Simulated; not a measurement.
# Pt2Ce2, r2SCAN: a self-consistent calculation at fixed positions

Program: an electronic-structure code (development build), plane waves with its own PAW datasets. The cell matches entry 1539783 of the Crystallography Open Database, at 0.980 times its volume per atom.

## Input

Lengths are in Å, energies in eV and positions fractional. Keys for the starting density, mixing and convergence are left out.

```yaml
crystal:
  lattice:
    - [3.85824, 0.0, 0.0]
    - [1.92912, -5.386536, 0.0]
    - [0.0, 0.0, -4.486048]
  atoms:
    - { symbol: Pt, position: [0.414, 0.172, 0.75] }
    - { symbol: Pt, position: [0.586, 0.828, 0.25] }
    - { symbol: Ce, position: [0.1362, 0.7276, 0.75] }
    - { symbol: Ce, position: [0.8638, 0.2724, 0.25] }
kpoints:
  mp_grid: { grid: [5, 4, 4], shift: [0.0, 0.5, 0.5] }
magnetization:
  spin_polarized: false
scf:
  occupations: { method: methfessel_paxton, width: 0.0138 }
  lower_state_search: "off"
hamiltonian:
  pseudopotentials: { kind: paw }
  xc: r2scan
basis:
  ecutwfc: 500
```

## Result

- Free energy: -38257.4543 eV per cell, -9564.3636 eV per atom (its zero depends on the PAW datasets)
- Energy extrapolated to zero smearing: -38257.4542 eV per cell
- Valence electrons: 60
- k-points at the start of the run: 20
- Spin: not polarised

Electrons near each atom are the smooth valence density's integral over a sphere (radii in Å: Pt 1.40, Ce 1.40). The spheres may overlap, only waves up to 11 Å⁻¹ are summed, and the values aren't ionic charges.

| Atom | Electrons |
|---|---|
| Pt 1 | 17.11 |
| Pt 2 | 17.11 |
| Ce 3 | 9.35 |
| Ce 4 | 9.35 |

Long-wave Fourier components of the smooth valence density, as its integral over the cell times exp(-iG·r), in electrons:

| h k l | d, Å | Re | Im |
|---|---|---|---|
| 0 1 0 | 5.386 | 12.0 | 0.00 |
| 1 0 0 | 3.632 | -13.9 | 0.00 |
| 1 1 0 | 3.632 | -13.9 | 0.00 |
| 0 1 1 | 3.447 | 10.6 | 0.00 |
| 0 1 -1 | 3.447 | -10.6 | 0.00 |
| 1 0 1 | 2.823 | 16.7 | 0.00 |
| 1 0 -1 | 2.823 | -16.7 | 0.00 |
| 1 1 1 | 2.823 | -16.7 | 0.00 |
| 1 1 -1 | 2.823 | 16.7 | 0.00 |
| 0 2 0 | 2.693 | -18.1 | 0.00 |
| 1 2 0 | 2.629 | -4.80 | 0.00 |
| 1 -1 0 | 2.629 | -4.80 | 0.00 |
| 0 2 1 | 2.309 | 14.6 | 0.00 |
| 0 2 -1 | 2.309 | -14.6 | 0.00 |

This state isn't known to be the ground state.
